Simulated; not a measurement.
# Y2B4C4, a composed functional: a self-consistent calculation at fixed positions

Program: an electronic-structure code (development build), plane waves with its own PAW datasets. The cell is a known structure type with other elements put in, then strained and with its atoms displaced. It was generated, and needn't be a real material.

## Input

Lengths are in Å, energies in eV and positions fractional. Keys for the starting density, mixing and convergence are left out.

```yaml
crystal:
  lattice:
    - [5.441135, -0.000587, -0.00264]
    - [-0.000587, 5.437538, 0.004142]
    - [-0.001748, 0.002742, 3.616718]
  atoms:
    - { symbol: "Y", position: [0.989422, 0.002906, 0.995182] }
    - { symbol: "Y", position: [0.528199, 0.494986, 0.985636] }
    - { symbol: B, position: [0.35609, 0.870172, 0.500401] }
    - { symbol: B, position: [0.140041, 0.359224, 0.468603] }
    - { symbol: B, position: [0.641001, 0.132098, 0.526502] }
    - { symbol: B, position: [0.834816, 0.615991, 0.517685] }
    - { symbol: C, position: [0.147192, 0.648748, 0.497142] }
    - { symbol: C, position: [0.31925, 0.15408, 0.540001] }
    - { symbol: C, position: [0.843412, 0.334897, 0.525402] }
    - { symbol: C, position: [0.674547, 0.847502, 0.490341] }
kpoints:
  mp_grid: { grid: [2, 2, 4], shift: [0, 0, 0] }
magnetization:
  spin_polarized: false
scf:
  occupations: { method: fermi_dirac }
hamiltonian:
  pseudopotentials: { kind: paw }
  xc: { preset: r2scan0, exx: 0.308 }
basis:
  ecutwfc: 500
```

## Result

The hybrid ran on the mesh above. Its free energy and density were then corrected to a 4×4×5 mesh, by adding the change that an r2SCAN run showed between the two meshes.

- Free energy: -9354.1897 eV per cell, -935.4190 eV per atom (its zero depends on the PAW datasets)
- Valence electrons: 50
- k-points at the start of the run: 12
- Spin: not polarised

Electrons near each atom are the smooth valence density's integral over a sphere (radii in Å: Y 1.40, B 1.15, C 1.06). The spheres may overlap, only waves up to 11 Å⁻¹ are summed, and the values aren't ionic charges.

| Atom | Electrons |
|---|---|
| Y 1 | 8.88 |
| Y 2 | 8.88 |
| B 3 | 3.46 |
| B 4 | 3.81 |
| B 5 | 3.64 |
| B 6 | 3.81 |
| C 7 | 4.11 |
| C 8 | 4.28 |
| C 9 | 4.37 |
| C 10 | 4.26 |

Long-wave Fourier components of the smooth valence density, as its integral over the cell times exp(-iG·r), in electrons:

| h k l | d, Å | Re | Im |
|---|---|---|---|
| 1 0 0 | 5.441 | 0.87 | 2.25 |
| 0 1 0 | 5.438 | 0.08 | -0.89 |
| 1 -1 0 | 3.847 | 7.08 | -0.70 |
| 1 1 0 | 3.846 | 6.38 | -1.10 |
| 0 0 1 | 3.617 | -5.37 | 1.90 |
| 0 1 1 | 3.014 | 0.89 | -0.07 |
| 1 0 -1 | 3.013 | -0.18 | 1.60 |
| 1 0 1 | 3.011 | -0.76 | 0.50 |
| 0 1 -1 | 3.009 | -0.86 | 0.00 |
| 2 0 0 | 2.721 | 3.24 | -1.33 |
| 0 2 0 | 2.719 | 5.52 | -0.09 |
| 1 -1 -1 | 2.637 | 11.6 | -0.92 |
| 1 1 1 | 2.635 | 13.5 | 0.26 |
| 1 1 -1 | 2.634 | 12.8 | -0.55 |

This state isn't known to be the ground state.
